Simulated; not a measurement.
# PdS4Cs2, BLYP with spin-orbit coupling: a self-consistent calculation at fixed positions

Program: an electronic-structure code (development build), plane waves with its own PAW datasets. The cell is a known structure type with other elements put in, at an estimated volume. It was generated, and needn't be a real material.

## Input

Lengths are in Å, energies in eV and positions fractional. Keys for the starting density, mixing and convergence are left out.

```yaml
crystal:
  lattice:
    - [7.271749, 0.0, 0.0]
    - [0.0, 7.271749, 0.0]
    - [0.0, 0.0, 4.34701]
  atoms:
    - { symbol: Pd, position: [0.0, 0.0, 0.0], spin: 1, spin_axis: [0.0, 0.0, 1.0] }
    - { symbol: S, position: [0.2278, 0.2278, 0.0] }
    - { symbol: S, position: [0.7722, 0.2278, 0.0] }
    - { symbol: S, position: [0.7722, 0.7722, 0.0] }
    - { symbol: S, position: [0.2278, 0.7722, 0.0] }
    - { symbol: Cs, position: [0.0, 0.5, 0.5] }
    - { symbol: Cs, position: [0.5, 0.0, 0.5] }
kpoints:
  mp_grid: { grid: [3, 3, 4], shift: [0.5, 0.5, 0.0] }
magnetization:
  noncollinear: true
  spin_orbit: true
scf:
  occupations: { method: fermi_dirac }
hamiltonian:
  pseudopotentials: { kind: paw_fr }
  xc: blyp
total_charge: 1
basis:
  ecutwfc: 420
```

## Result

- Free energy: -22009.3085 eV per cell, -3144.1869 eV per atom (its zero depends on the PAW datasets)
- Energy extrapolated to zero smearing: -22009.2108 eV per cell
- Valence electrons: 59
- k-points at the start of the run: 9
- Spin: spinor wavefunctions
- Total spin moment of the cell: about (0.0, 0.0, 4.9) μB

Electrons near each atom are the smooth valence density's integral over a sphere (radii in Å: Pd 1.40, S 1.32, Cs 1.40). The spheres may overlap, only waves up to 11 Å⁻¹ are summed, and the values aren't ionic charges. The spin moments are the program's own, under a smooth weight round each atom that overlaps its neighbours', so an atom can show some of a neighbour's spin and they needn't add up to the total.

| Atom | Electrons | Spin moment (x, y, z), μB |
|---|---|---|
| Pd 1 | 17.31 | 0.00, 0.00, 0.52 |
| S 2 | 5.04 | 0.00, 0.00, 0.69 |
| S 3 | 5.04 | 0.00, 0.00, 0.69 |
| S 4 | 5.04 | 0.00, 0.00, 0.69 |
| S 5 | 5.04 | 0.00, 0.00, 0.69 |
| Cs 6 | 6.68 | 0.00, 0.00, 0.06 |
| Cs 7 | 6.68 | 0.00, 0.00, 0.06 |

Long-wave Fourier components of the smooth valence density, as its integral over the cell times exp(-iG·r), in electrons:

| h k l | d, Å | Re | Im |
|---|---|---|---|
| 0 1 0 | 7.272 | 19.4 | 0.00 |
| 1 0 0 | 7.272 | 19.4 | 0.00 |
| 1 1 0 | 5.142 | 3.75 | 0.00 |
| 1 -1 0 | 5.142 | 3.75 | 0.00 |
| 0 0 1 | 4.347 | 20.0 | 0.00 |
| 0 1 1 | 3.731 | 15.2 | 0.00 |
| 0 1 -1 | 3.731 | 15.2 | 0.00 |
| 1 0 1 | 3.731 | 15.2 | 0.00 |
| 1 0 -1 | 3.731 | 15.2 | 0.00 |
| 0 2 0 | 3.636 | 8.43 | 0.00 |
| 2 0 0 | 3.636 | 8.43 | 0.00 |
| 1 1 1 | 3.320 | 19.9 | 0.00 |
| 1 1 -1 | 3.320 | 19.9 | 0.00 |
| 1 -1 1 | 3.320 | 19.9 | 0.00 |

This state isn't known to be the ground state.
